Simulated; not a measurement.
# F8Rb4W2, r2SCAN: a self-consistent calculation at fixed positions

Program: an electronic-structure code (development build), plane waves with its own PAW datasets. The cell is a known structure type with other elements put in, at an estimated volume. It was generated, and needn't be a real material.

## Input

Lengths are in Å, energies in eV and positions fractional. Keys for the starting density, mixing and convergence are left out.

```yaml
crystal:
  lattice:
    - [0.0, 6.43007103, 0.0]
    - [6.56869915, -3.21503601, 0.0]
    - [3.49972882, 0.0, -7.23309858]
  atoms:
    - { symbol: F, position: [0.084, 0.168, 0.649] }
    - { symbol: F, position: [0.916, 0.832, 0.351] }
    - { symbol: Rb, position: [0.517, 0.034, 0.757] }
    - { symbol: Rb, position: [0.483, 0.966, 0.243] }
    - { symbol: F, position: [0.38, 0.282, 0.926] }
    - { symbol: F, position: [0.098, 0.718, 0.074] }
    - { symbol: F, position: [0.62, 0.718, 0.074] }
    - { symbol: F, position: [0.902, 0.282, 0.926] }
    - { symbol: F, position: [0.336, 0.672, 0.623] }
    - { symbol: F, position: [0.664, 0.328, 0.377] }
    - { symbol: W, position: [0.175, 0.35, 0.773] }
    - { symbol: W, position: [0.825, 0.65, 0.227] }
    - { symbol: Rb, position: [0.846, 0.692, 0.738] }
    - { symbol: Rb, position: [0.154, 0.308, 0.262] }
kpoints:
  mp_grid: { grid: [3, 3, 3], shift: [0.0, 0.0, 0.0] }
magnetization:
  spin_polarized: false
scf:
  occupations: { method: fermi_dirac }
  lower_state_search: "off"
hamiltonian:
  pseudopotentials: { kind: paw }
  xc: r2scan
basis:
  ecutwfc: 500
```

## Result

- Free energy: -40384.3516 eV per cell, -2884.5965 eV per atom (its zero depends on the PAW datasets)
- Energy extrapolated to zero smearing: -40384.1290 eV per cell
- Valence electrons: 120
- k-points at the start of the run: 10
- Spin: not polarised

Electrons near each atom are the smooth valence density's integral over a sphere (radii in Å: F 0.96, Rb 1.40, W 1.40). The spheres may overlap, only waves up to 11 Å⁻¹ are summed, and the values aren't ionic charges.

| Atom | Electrons |
|---|---|
| F 1 | 6.80 |
| F 2 | 6.80 |
| Rb 3 | 7.46 |
| Rb 4 | 7.46 |
| F 5 | 6.79 |
| F 6 | 6.79 |
| F 7 | 6.79 |
| F 8 | 6.79 |
| F 9 | 6.77 |
| F 10 | 6.77 |
| W 11 | 13.22 |
| W 12 | 13.22 |
| Rb 13 | 7.46 |
| Rb 14 | 7.46 |

Long-wave Fourier components of the smooth valence density, as its integral over the cell times exp(-iG·r), in electrons:

| h k l | d, Å | Re | Im |
|---|---|---|---|
| 0 0 1 | 7.233 | 9.40 | 0.00 |
| 0 1 1 | 6.047 | 16.3 | 0.00 |
| 0 1 0 | 5.913 | -10.0 | 0.00 |
| 1 0 0 | 5.649 | 10.1 | 0.00 |
| 1 -1 0 | 5.649 | 10.1 | 0.00 |
| 1 0 1 | 4.983 | 19.9 | 0.00 |
| 1 -1 -1 | 4.983 | 19.9 | 0.00 |
| 1 0 -1 | 4.061 | -19.8 | 0.00 |
| 1 -1 1 | 4.061 | -19.8 | 0.00 |
| 0 1 2 | 3.943 | 24.6 | 0.00 |
| 0 1 -1 | 3.833 | -22.8 | 0.00 |
| 0 0 2 | 3.616 | -25.8 | 0.00 |
| 1 1 1 | 3.601 | -9.86 | 0.00 |
| 1 -2 -1 | 3.601 | -9.86 | 0.00 |

This state isn't known to be the ground state.
